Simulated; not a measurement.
# Y2O4Cu2, a composed functional: a self-consistent calculation at fixed positions

Program: an electronic-structure code (development build), plane waves with its own PAW datasets. The cell is a slab in vacuum. It was generated, and needn't be a real material.

## Input

Lengths are in Å, energies in eV and positions fractional. Keys for the starting density, mixing and convergence are left out.

```yaml
crystal:
  lattice:
    - [3.595522, 0.0, 0.0]
    - [-0.190749, 11.119514, 0.0]
    - [0.0, 0.0, 11.642642]
  atoms:
    - { symbol: "Y", position: [0.254095, 0.002552, 0.134626] }
    - { symbol: "Y", position: [0.254374, 0.503079, 0.127914] }
    - { symbol: O, position: [0.738753, 0.101064, 0.212776] }
    - { symbol: O, position: [0.737522, 0.593098, 0.040436] }
    - { symbol: O, position: [0.7595, 0.414718, 0.21751] }
    - { symbol: O, position: [0.752648, 0.911906, 0.047108] }
    - { symbol: Cu, position: [0.75115, 0.257846, 0.214318] }
    - { symbol: Cu, position: [0.74478, 0.754151, 0.040098] }
kpoints:
  mp_grid: { grid: [5, 2, 1], shift: [0.0, 0.0, 0.0] }
magnetization:
  spin_polarized: false
scf:
  occupations: { method: fermi_dirac }
  lower_state_search: "off"
hamiltonian:
  pseudopotentials: { kind: paw }
  xc: { exchange: r2scan, correlation: pbesol }
basis:
  ecutwfc: 500
```

## Result

- Free energy: -23289.3562 eV per cell, -2911.1695 eV per atom (its zero depends on the PAW datasets)
- Energy extrapolated to zero smearing: -23289.3558 eV per cell
- Valence electrons: 84
- k-points at the start of the run: 6
- Spin: not polarised

Electrons near each atom are the smooth valence density's integral over a sphere (radii in Å: Y 1.40, O 0.95, Cu 1.40). The spheres may overlap, only waves up to 11 Å⁻¹ are summed, and the values aren't ionic charges.

| Atom | Electrons |
|---|---|
| Y 1 | 8.75 |
| Y 2 | 8.76 |
| O 3 | 5.76 |
| O 4 | 5.73 |
| O 5 | 5.76 |
| O 6 | 5.75 |
| Cu 7 | 19.45 |
| Cu 8 | 19.27 |

Long-wave Fourier components of the smooth valence density, as its integral over the cell times exp(-iG·r), in electrons:

| h k l | d, Å | Re | Im |
|---|---|---|---|
| 0 0 1 | 11.643 | 50.0 | -52.6 |
| 0 1 0 | 11.120 | -0.69 | -0.12 |
| 0 1 1 | 8.041 | -17.9 | 19.1 |
| 0 1 -1 | 8.041 | 18.1 | 17.9 |
| 0 0 2 | 5.821 | -2.37 | -43.8 |
| 0 2 0 | 5.560 | -8.87 | 1.41 |
| 0 1 2 | 5.157 | 2.20 | 41.2 |
| 0 1 -2 | 5.157 | -0.65 | 41.8 |
| 0 2 1 | 5.017 | -2.95 | 4.17 |
| 0 2 -1 | 5.017 | -5.40 | -3.35 |
| 0 2 2 | 4.021 | -0.18 | -3.51 |
| 0 2 -2 | 4.021 | -1.15 | 2.03 |
| 0 0 3 | 3.881 | -8.39 | -6.36 |
| 0 3 0 | 3.707 | 0.06 | 0.12 |

This state isn't known to be the ground state.
